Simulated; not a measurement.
# Se4GeHgCu2S4Ni4, a composed functional: a self-consistent calculation at fixed positions

Program: an electronic-structure code (development build), plane waves with its own PAW datasets. The cell is a stack of two films. It was generated, and needn't be a real material.

## Input

Lengths are in Å, energies in eV and positions fractional. Keys for the starting density, mixing and convergence are left out.

```yaml
crystal:
  lattice:
    - [5.531823, -0.076259, 0.077402]
    - [2.849145, -5.817308, 0.022363]
    - [0.147608, 0.028547, 10.452714]
  atoms:
    - { symbol: Se, position: [0.875126, 0.469509, 0.376056] }
    - { symbol: Se, position: [0.139375, 0.875245, 0.265071] }
    - { symbol: Se, position: [0.413269, 0.244152, 0.098144] }
    - { symbol: Se, position: [0.574034, 0.079194, 0.514619] }
    - { symbol: Ge, position: [0.938503, 0.770995, 0.427398] }
    - { symbol: Hg, position: [0.535562, 0.569563, 0.171334] }
    - { symbol: Cu, position: [0.267356, 0.141006, 0.327737] }
    - { symbol: Cu, position: [0.879312, 0.941107, 0.030005] }
    - { symbol: S, position: [0.94055, 0.631065, 0.805883] }
    - { symbol: S, position: [0.235066, 0.018947, 0.67977] }
    - { symbol: S, position: [0.587233, 0.435784, 0.592746] }
    - { symbol: S, position: [0.665315, 0.227749, 0.88129] }
    - { symbol: Ni, position: [0.064556, 0.926711, 0.842145] }
    - { symbol: Ni, position: [0.757092, 0.535707, 0.936093] }
    - { symbol: Ni, position: [0.661569, 0.727201, 0.634162] }
    - { symbol: Ni, position: [0.411397, 0.289039, 0.749729] }
kpoints:
  mp_grid: { grid: [4, 3, 2], shift: [0.5, 0.5, 0.5] }
magnetization:
  spin_polarized: false
scf:
  occupations: { method: fermi_dirac, width: 0.1417 }
  lower_state_search: "off"
hamiltonian:
  pseudopotentials: { kind: paw }
  xc:
    exchange: { pbe: { weight: 1.0, kappa: 1.249, mu: 0.2798 } }
    correlation: pbe
basis:
  ecutwfc: 420
```

## Result

- Free energy: -80728.1989 eV per cell, -5045.5124 eV per atom (its zero depends on the PAW datasets)
- Energy extrapolated to zero smearing: -80727.8080 eV per cell
- Valence electrons: 232
- k-points at the start of the run: 12
- Spin: not polarised

Electrons near each atom are the smooth valence density's integral over a sphere (radii in Å: Se 1.40, Ge 1.40, Hg 1.40, Cu 1.40, S 1.32, Ni 1.38). The spheres may overlap, only waves up to 11 Å⁻¹ are summed, and the values aren't ionic charges.

| Atom | Electrons |
|---|---|
| Se 1 | 15.21 |
| Se 2 | 15.35 |
| Se 3 | 14.96 |
| Se 4 | 15.18 |
| Ge 5 | 13.32 |
| Hg 6 | 18.71 |
| Cu 7 | 18.66 |
| Cu 8 | 18.51 |
| S 9 | 5.65 |
| S 10 | 5.40 |
| S 11 | 5.36 |
| S 12 | 5.81 |
| Ni 13 | 17.89 |
| Ni 14 | 17.79 |
| Ni 15 | 17.79 |
| Ni 16 | 17.96 |

Long-wave Fourier components of the smooth valence density, as its integral over the cell times exp(-iG·r), in electrons:

| h k l | d, Å | Re | Im |
|---|---|---|---|
| 0 0 1 | 10.450 | 4.34 | -6.87 |
| 0 1 0 | 5.777 | 12.4 | 6.34 |
| 0 0 2 | 5.225 | -8.34 | 14.3 |
| 0 1 -1 | 5.069 | -3.98 | -2.87 |
| 0 1 1 | 5.043 | -5.96 | -2.23 |
| 1 1 0 | 5.043 | -7.95 | 7.37 |
| 1 0 0 | 4.933 | -8.12 | 19.2 |
| 1 1 1 | 4.583 | 24.2 | 4.10 |
| 1 0 1 | 4.510 | -12.0 | -2.79 |
| 1 1 -1 | 4.501 | 51.9 | 13.2 |
| 1 0 -1 | 4.414 | 26.7 | 12.7 |
| 0 1 -2 | 3.887 | 1.79 | 1.34 |
| 0 1 2 | 3.863 | 8.44 | 12.1 |
| 1 1 2 | 3.671 | -1.71 | 18.5 |

This state isn't known to be the ground state.
